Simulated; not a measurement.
# O6Bi2Ag2, PBE: a self-consistent calculation at fixed positions

Program: an electronic-structure code (development build), plane waves with its own PAW datasets. The cell is strained, with displaced atoms. It was generated, and needn't be a real material.

## Input

Lengths are in Å, energies in eV and positions fractional. Keys for the starting density, mixing and convergence are left out.

```yaml
crystal:
  lattice:
    - [5.622564, -0.052011, 0.042626]
    - [-2.856325, 4.864605, -0.081476]
    - [0.070627, -3.291896, 5.357559]
  atoms:
    - { symbol: O, position: [0.52441, 0.463372, 0.775061] }
    - { symbol: O, position: [0.290608, 0.838034, 0.775592] }
    - { symbol: O, position: [0.930233, 0.238596, 0.781991] }
    - { symbol: O, position: [0.460745, 0.512703, 0.222112] }
    - { symbol: O, position: [0.69041, 0.14761, 0.211438] }
    - { symbol: O, position: [0.0568, 0.756861, 0.219608] }
    - { symbol: Bi, position: [0.332806, 0.678119, 0.015912] }
    - { symbol: Bi, position: [0.667267, 0.32108, 0.981527] }
    - { symbol: Ag, position: [0.129799, 0.261409, 0.392718] }
    - { symbol: Ag, position: [0.874583, 0.74605, 0.600999] }
kpoints:
  mp_grid: { grid: [4, 5, 4], shift: [0.0, 0.0, 0.5] }
magnetization:
  spin_polarized: false
scf:
  occupations: { method: fermi_dirac }
  lower_state_search: "off"
hamiltonian:
  pseudopotentials: { kind: paw }
  xc: pbe
basis:
  ecutwfc: 420
```

## Result

- Free energy: -43368.9872 eV per cell, -4336.8987 eV per atom (its zero depends on the PAW datasets)
- Energy extrapolated to zero smearing: -43368.9632 eV per cell
- Valence electrons: 104
- k-points at the start of the run: 40
- Spin: not polarised

Electrons near each atom are the smooth valence density's integral over a sphere (radii in Å: O 0.95, Bi 1.40, Ag 1.40). The spheres may overlap, only waves up to 11 Å⁻¹ are summed, and the values aren't ionic charges.

| Atom | Electrons |
|---|---|
| O 1 | 5.62 |
| O 2 | 5.63 |
| O 3 | 5.70 |
| O 4 | 5.61 |
| O 5 | 5.67 |
| O 6 | 5.69 |
| Bi 7 | 13.18 |
| Bi 8 | 13.25 |
| Ag 9 | 17.87 |
| Ag 10 | 17.87 |

Long-wave Fourier components of the smooth valence density, as its integral over the cell times exp(-iG·r), in electrons:

| h k l | d, Å | Re | Im |
|---|---|---|---|
| 0 0 1 | 5.316 | 3.20 | -0.22 |
| 0 1 -1 | 4.661 | 5.02 | -1.20 |
| 1 -1 0 | 4.650 | 5.50 | -0.30 |
| 1 0 0 | 4.616 | 7.16 | -0.59 |
| 1 -1 1 | 4.223 | -17.0 | -0.42 |
| 1 0 -1 | 4.125 | -15.7 | 0.27 |
| 0 1 0 | 4.091 | -13.9 | -0.49 |
| 0 1 -2 | 3.114 | -32.9 | 2.16 |
| 1 0 1 | 3.073 | -32.0 | 0.31 |
| 1 -1 -1 | 3.054 | -33.7 | 0.78 |
| 1 -2 1 | 2.819 | 27.4 | 1.76 |
| 2 -1 0 | 2.811 | 25.8 | -0.63 |
| 1 1 -1 | 2.775 | 26.8 | -2.07 |
| 1 -1 2 | 2.705 | -16.2 | 0.17 |

This state isn't known to be the ground state.
